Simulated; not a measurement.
# SnAsLi, a composed functional: a self-consistent calculation at fixed positions

Program: an electronic-structure code (development build), plane waves with its own PAW datasets. The cell is a known structure type with other elements put in, at an estimated volume, with no exact symmetry. It was generated, and needn't be a real material.

## Input

Lengths are in Å, energies in eV and positions fractional. Keys for the starting density, mixing and convergence are left out.

```yaml
crystal:
  lattice:
    - [0.0066689, 3.14445795, 3.19731941]
    - [3.17275651, 0.01229502, 3.19169328]
    - [3.17302399, 3.13910031, 0.01202754]
  atoms:
    - { symbol: Sn, position: [0.935418, 0.957896, 0.078744] }
    - { symbol: As, position: [0.784383, 0.764271, 0.736706] }
    - { symbol: Li, position: [0.423871, 0.432699, 0.619242] }
kpoints:
  mp_grid: { grid: [5, 5, 5], shift: [0.0, 0.0, 0.5] }
magnetization:
  spin_polarized: false
scf:
  occupations: { method: fermi_dirac }
  lower_state_search: "off"
hamiltonian:
  pseudopotentials: { kind: paw }
  xc: { exchange: { b88: 0.68, slater: 0.32 }, correlation: lyp }
basis:
  ecutwfc: 420
```

## Result

- Free energy: -10997.5679 eV per cell, -3665.8560 eV per atom (its zero depends on the PAW datasets)
- Energy extrapolated to zero smearing: -10997.5581 eV per cell
- Valence electrons: 32
- k-points at the start of the run: 63
- Spin: not polarised

Electrons near each atom are the smooth valence density's integral over a sphere (radii in Å: Sn 1.40, As 1.40, Li 1.40). The spheres may overlap, only waves up to 11 Å⁻¹ are summed, and the values aren't ionic charges.

| Atom | Electrons |
|---|---|
| Sn 1 | 12.40 |
| As 2 | 14.30 |
| Li 3 | 2.84 |

Long-wave Fourier components of the smooth valence density, as its integral over the cell times exp(-iG·r), in electrons:

| h k l | d, Å | Re | Im |
|---|---|---|---|
| 1 1 1 | 3.666 | 4.80 | -9.76 |
| 1 0 0 | 3.655 | 9.34 | 13.8 |
| 0 0 1 | 3.647 | 5.85 | 8.22 |
| 0 1 0 | 3.647 | 8.30 | 12.9 |
| 1 1 0 | 3.188 | -2.11 | 9.99 |
| 0 1 1 | 3.170 | -0.38 | -2.50 |
| 1 0 1 | 3.136 | -0.09 | 0.12 |
| 1 2 1 | 2.250 | 14.4 | 0.98 |
| 1 0 -1 | 2.246 | 11.9 | 3.86 |
| 2 1 1 | 2.242 | 13.5 | 0.86 |
| 1 1 2 | 2.232 | 14.9 | -3.87 |
| 0 1 -1 | 2.229 | 12.8 | 4.20 |
| 1 -1 0 | 2.227 | 15.3 | -0.06 |
| 2 2 1 | 1.923 | 6.07 | 8.32 |

This state isn't known to be the ground state.
